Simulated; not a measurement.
# Ga4ErV2, PBE: a self-consistent calculation at fixed positions

Program: an electronic-structure code (development build), plane waves with its own PAW datasets. The cell matches entry 1524857 of the Crystallography Open Database, at 0.981 times its volume per atom.

## Input

Lengths are in Å, energies in eV and positions fractional. Keys for the starting density, mixing and convergence are left out.

```yaml
crystal:
  lattice:
    - [0.0, 0.0, 5.2042]
    - [3.271879, -3.271879, 2.6021]
    - [3.271879, 3.271879, -2.6021]
  atoms:
    - { symbol: Ga, position: [0.302, 0.0, 0.604] }
    - { symbol: Ga, position: [0.302, 0.396, 0.0] }
    - { symbol: Ga, position: [0.698, 1.0, 0.396] }
    - { symbol: Ga, position: [0.698, 0.604, 0.0] }
    - { symbol: Er, position: [0.0, 0.0, 0.0] }
    - { symbol: V, position: [0.75, 0.5, 0.5] }
    - { symbol: V, position: [0.25, 0.5, 0.5] }
kpoints:
  mp_grid: { grid: [5, 4, 4], shift: [0.5, 0.0, 0.0] }
magnetization:
  spin_polarized: false
scf:
  occupations: { method: fermi_dirac }
  lower_state_search: "off"
hamiltonian:
  pseudopotentials: { kind: paw }
  xc: pbe
basis:
  ecutwfc: 420
```

## Result

- Free energy: -33045.4981 eV per cell, -4720.7854 eV per atom (its zero depends on the PAW datasets)
- Energy extrapolated to zero smearing: -33045.1636 eV per cell
- Valence electrons: 100
- k-points at the start of the run: 27
- Spin: not polarised

Electrons near each atom are the smooth valence density's integral over a sphere (radii in Å: Ga 1.40, Er 1.40, V 1.40). The spheres may overlap, only waves up to 11 Å⁻¹ are summed, and the values aren't ionic charges.

| Atom | Electrons |
|---|---|
| Ga 1 | 12.40 |
| Ga 2 | 12.40 |
| Ga 3 | 12.40 |
| Ga 4 | 12.40 |
| Er 5 | 20.16 |
| V 6 | 12.25 |
| V 7 | 12.25 |

Long-wave Fourier components of the smooth valence density, as its integral over the cell times exp(-iG·r), in electrons:

| h k l | d, Å | Re | Im |
|---|---|---|---|
| 0 0 1 | 4.627 | 1.27 | 0.00 |
| 0 1 0 | 4.627 | 1.27 | 0.00 |
| 1 0 0 | 4.073 | 3.76 | 0.00 |
| 1 0 -1 | 4.073 | 3.76 | 0.00 |
| 1 1 0 | 4.073 | 3.76 | 0.00 |
| 1 1 -1 | 4.073 | 3.76 | 0.00 |
| 0 1 1 | 3.272 | 2.82 | 0.00 |
| 0 1 -1 | 3.272 | 2.82 | 0.00 |
| 2 1 -1 | 2.602 | 32.0 | 0.00 |
| 1 0 1 | 2.551 | 21.3 | 0.00 |
| 1 0 -2 | 2.551 | 21.3 | 0.00 |
| 1 1 1 | 2.551 | 21.3 | 0.00 |
| 1 1 -2 | 2.551 | 21.3 | 0.00 |
| 1 2 0 | 2.551 | 21.3 | 0.00 |

This state isn't known to be the ground state.
